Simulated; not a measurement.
# Te2Dy6V, r2SCAN: a self-consistent calculation at fixed positions

Program: an electronic-structure code (development build), plane waves with its own PAW datasets. The cell is a known structure type with other elements put in, at an estimated volume. It was generated, and needn't be a real material.

## Input

Lengths are in Å, energies in eV and positions fractional. Keys for the starting density, mixing and convergence are left out.

```yaml
crystal:
  lattice:
    - [8.22045776, 0.0, 0.0]
    - [-4.11022888, 7.11912947, 0.0]
    - [0.0, 0.0, 4.00313085]
  atoms:
    - { symbol: Te, position: [0.3333, 0.6667, 0.0] }
    - { symbol: Te, position: [0.6667, 0.3333, 0.0] }
    - { symbol: Dy, position: [0.6011, 0.0, 0.5], spin: 5.0 }
    - { symbol: Dy, position: [0.3989, 0.3989, 0.5], spin: 5.0 }
    - { symbol: Dy, position: [0.0, 0.6011, 0.5], spin: 5.0 }
    - { symbol: V, position: [0.0, 0.0, 0.5], spin: 2.0 }
    - { symbol: Dy, position: [0.2385, 0.0, 0.0], spin: 5.0 }
    - { symbol: Dy, position: [0.7615, 0.7615, 0.0], spin: 5.0 }
    - { symbol: Dy, position: [0.0, 0.2385, 0.0], spin: 5.0 }
kpoints:
  mp_grid: { grid: [3, 3, 5], shift: [0.0, 0.0, 0.0] }
magnetization:
  spin_polarized: true
scf:
  occupations: { method: fermi_dirac }
hamiltonian:
  pseudopotentials: { kind: paw }
  xc: r2scan
basis:
  ecutwfc: 500
```

## Result

- Free energy: -80621.5636 eV per cell, -8957.9515 eV per atom (its zero depends on the PAW datasets)
- Energy extrapolated to zero smearing: -80621.2639 eV per cell
- Valence electrons: 165
- k-points at the start of the run: 12
- Spin: collinear
- Total spin moment of the cell: about 29.3 μB

Electrons near each atom are the smooth valence density's integral over a sphere (radii in Å: Te 1.40, Dy 1.40, V 1.40). The spheres may overlap, only waves up to 11 Å⁻¹ are summed, and the values aren't ionic charges. The spin moments are the program's own, from other spheres that don't overlap.

| Atom | Electrons | Spin moment, μB |
|---|---|---|
| Te 1 | 14.31 | -0.01 |
| Te 2 | 14.31 | -0.01 |
| Dy 3 | 17.84 | 4.85 |
| Dy 4 | 17.83 | 4.87 |
| Dy 5 | 17.84 | 4.85 |
| V 6 | 12.25 | -2.31 |
| Dy 7 | 17.91 | 4.96 |
| Dy 8 | 17.91 | 4.97 |
| Dy 9 | 17.91 | 4.96 |

Long-wave Fourier components of the smooth valence density, as its integral over the cell times exp(-iG·r), in electrons:

| h k l | d, Å | Re | Im |
|---|---|---|---|
| 0 1 0 | 7.119 | 7.41 | 0.00 |
| 1 0 0 | 7.119 | 7.41 | 0.00 |
| 1 -1 0 | 7.119 | 7.39 | 0.00 |
| 1 1 0 | 4.110 | 0.95 | 4.47 |
| 1 -2 0 | 4.110 | 0.97 | 4.47 |
| 2 -1 0 | 4.110 | 0.97 | -4.47 |
| 0 0 1 | 4.003 | 12.9 | 0.00 |
| 0 2 0 | 3.560 | 7.11 | 0.00 |
| 2 0 0 | 3.560 | 7.11 | 0.00 |
| 2 -2 0 | 3.560 | 7.14 | 0.00 |
| 0 1 1 | 3.489 | 4.50 | -0.01 |
| 0 1 -1 | 3.489 | 4.50 | -0.01 |
| 1 0 1 | 3.489 | 4.50 | -0.01 |
| 1 0 -1 | 3.489 | 4.50 | -0.01 |

This state isn't known to be the ground state. An open f shell has many self-consistent states, and a run often ends in a higher one.
